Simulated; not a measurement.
# NaBa2IrO6, r2SCAN: a self-consistent calculation at fixed positions

Program: an electronic-structure code (development build), plane waves with its own PAW datasets. The cell is a known structure type with other elements put in, at an estimated volume. It was generated, and needn't be a real material.

## Input

Lengths are in Å, energies in eV and positions fractional. Keys for the starting density, mixing and convergence are left out.

```yaml
crystal:
  lattice:
    - [0.0, 4.0893, 4.0893]
    - [4.0893, 0.0, 4.0893]
    - [4.0893, 4.0893, 0.0]
  atoms:
    - { symbol: Na, position: [0.5, 0.5, 0.5] }
    - { symbol: Ba, position: [0.25, 0.25, 0.25] }
    - { symbol: Ba, position: [0.75, 0.75, 0.75] }
    - { symbol: Ir, position: [0.0, 0.0, 0.0] }
    - { symbol: O, position: [0.776, 0.224, 0.224] }
    - { symbol: O, position: [0.224, 0.776, 0.224] }
    - { symbol: O, position: [0.224, 0.776, 0.776] }
    - { symbol: O, position: [0.776, 0.224, 0.776] }
    - { symbol: O, position: [0.224, 0.224, 0.776] }
    - { symbol: O, position: [0.776, 0.776, 0.224] }
kpoints:
  mp_grid: { grid: [4, 4, 4], shift: [0.0, 0.0, 0.0] }
magnetization:
  spin_polarized: false
scf:
  occupations: { method: gaussian, width: 0.0441 }
  lower_state_search: "off"
hamiltonian:
  pseudopotentials: { kind: paw }
  xc: r2scan
basis:
  ecutwfc: 500
```

## Result

- Free energy: -28781.4005 eV per cell, -2878.1401 eV per atom (its zero depends on the PAW datasets)
- Energy extrapolated to zero smearing: -28781.3961 eV per cell
- Valence electrons: 82
- k-points at the start of the run: 8
- Spin: not polarised

Electrons near each atom are the smooth valence density's integral over a sphere (radii in Å: Na 1.40, Ba 1.40, Ir 1.40, O 0.95). The spheres may overlap, only waves up to 11 Å⁻¹ are summed, and the values aren't ionic charges.

| Atom | Electrons |
|---|---|
| Na 1 | 8.67 |
| Ba 2 | 7.36 |
| Ba 3 | 7.36 |
| Ir 4 | 17.95 |
| O 5 | 5.77 |
| O 6 | 5.77 |
| O 7 | 5.77 |
| O 8 | 5.77 |
| O 9 | 5.77 |
| O 10 | 5.77 |

Long-wave Fourier components of the smooth valence density, as its integral over the cell times exp(-iG·r), in electrons:

| h k l | d, Å | Re | Im |
|---|---|---|---|
| 0 0 1 | 4.722 | 10.6 | 0.00 |
| 0 1 0 | 4.722 | 10.6 | 0.00 |
| 1 0 0 | 4.722 | 10.6 | 0.00 |
| 1 1 1 | 4.722 | 10.6 | 0.00 |
| 0 1 1 | 4.089 | 19.9 | 0.00 |
| 1 0 1 | 4.089 | 19.9 | 0.00 |
| 1 1 0 | 4.089 | 19.9 | 0.00 |
| 0 1 -1 | 2.892 | 14.3 | 0.00 |
| 1 0 -1 | 2.892 | 14.3 | 0.00 |
| 1 1 2 | 2.892 | 14.3 | 0.00 |
| 1 2 1 | 2.892 | 14.3 | 0.00 |
| 1 -1 0 | 2.892 | 14.3 | 0.00 |
| 2 1 1 | 2.892 | 14.3 | 0.00 |
| 0 1 2 | 2.466 | 0.52 | 0.00 |

This state isn't known to be the ground state.
